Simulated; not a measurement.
# SnTl2Cl6, a composed functional: a self-consistent calculation at fixed positions

Program: an electronic-structure code (development build), plane waves with its own PAW datasets. The cell is strained, with displaced atoms. It was generated, and needn't be a real material.

## Input

Lengths are in Å, energies in eV and positions fractional. Keys for the starting density, mixing and convergence are left out.

```yaml
crystal:
  lattice:
    - [0.012619, 4.983488, 5.076849]
    - [5.06427, -0.000267, 5.089735]
    - [5.028203, 4.960306, 0.035801]
  atoms:
    - { symbol: Sn, position: [0.0102, 0.00167, 0.990454] }
    - { symbol: Tl, position: [0.236501, 0.259761, 0.25605] }
    - { symbol: Tl, position: [0.755492, 0.75194, 0.746997] }
    - { symbol: Cl, position: [0.775833, 0.235739, 0.234355] }
    - { symbol: Cl, position: [0.23939, 0.751629, 0.249211] }
    - { symbol: Cl, position: [0.24169, 0.742417, 0.764252] }
    - { symbol: Cl, position: [0.754134, 0.240824, 0.765844] }
    - { symbol: Cl, position: [0.242156, 0.226749, 0.770198] }
    - { symbol: Cl, position: [0.757657, 0.749718, 0.216287] }
kpoints:
  mp_grid: { grid: [3, 3, 3], shift: [0.0, 0.0, 0.0] }
magnetization:
  spin_polarized: false
scf:
  occupations: { method: fermi_dirac }
  lower_state_search: "off"
hamiltonian:
  pseudopotentials: { kind: paw }
  xc:
    exchange: { pbe: { weight: 1.0, kappa: 1.282, mu: 0.1723 } }
    correlation: pbe
basis:
  ecutwfc: 420
```

## Result

- Free energy: -35166.4757 eV per cell, -3907.3862 eV per atom (its zero depends on the PAW datasets)
- Energy extrapolated to zero smearing: -35166.4757 eV per cell
- Valence electrons: 82
- k-points at the start of the run: 14
- Spin: not polarised

Electrons near each atom are the smooth valence density's integral over a sphere (radii in Å: Sn 1.40, Tl 1.40, Cl 1.28). The spheres may overlap, only waves up to 11 Å⁻¹ are summed, and the values aren't ionic charges.

| Atom | Electrons |
|---|---|
| Sn 1 | 12.38 |
| Tl 2 | 11.08 |
| Tl 3 | 11.08 |
| Cl 4 | 6.23 |
| Cl 5 | 6.22 |
| Cl 6 | 6.21 |
| Cl 7 | 6.23 |
| Cl 8 | 6.27 |
| Cl 9 | 6.19 |

Long-wave Fourier components of the smooth valence density, as its integral over the cell times exp(-iG·r), in electrons:

| h k l | d, Å | Re | Im |
|---|---|---|---|
| 0 1 0 | 5.821 | 12.6 | 0.06 |
| 1 1 1 | 5.821 | 11.7 | -0.18 |
| 1 0 0 | 5.802 | 15.2 | -0.72 |
| 0 0 1 | 5.766 | 14.6 | 0.70 |
| 1 1 0 | 5.065 | 2.08 | -0.79 |
| 0 1 1 | 5.040 | 2.04 | 1.68 |
| 1 0 1 | 4.972 | 1.99 | -0.14 |
| 1 2 1 | 3.590 | 16.7 | -3.42 |
| 2 1 1 | 3.556 | 16.5 | -2.15 |
| 1 0 -1 | 3.555 | 16.8 | 0.85 |
| 1 -1 0 | 3.548 | 16.6 | 0.96 |
| 0 1 -1 | 3.540 | 16.8 | -1.41 |
| 1 1 2 | 3.531 | 16.3 | 1.49 |
| 2 2 1 | 3.058 | 8.21 | -0.87 |

This state isn't known to be the ground state.
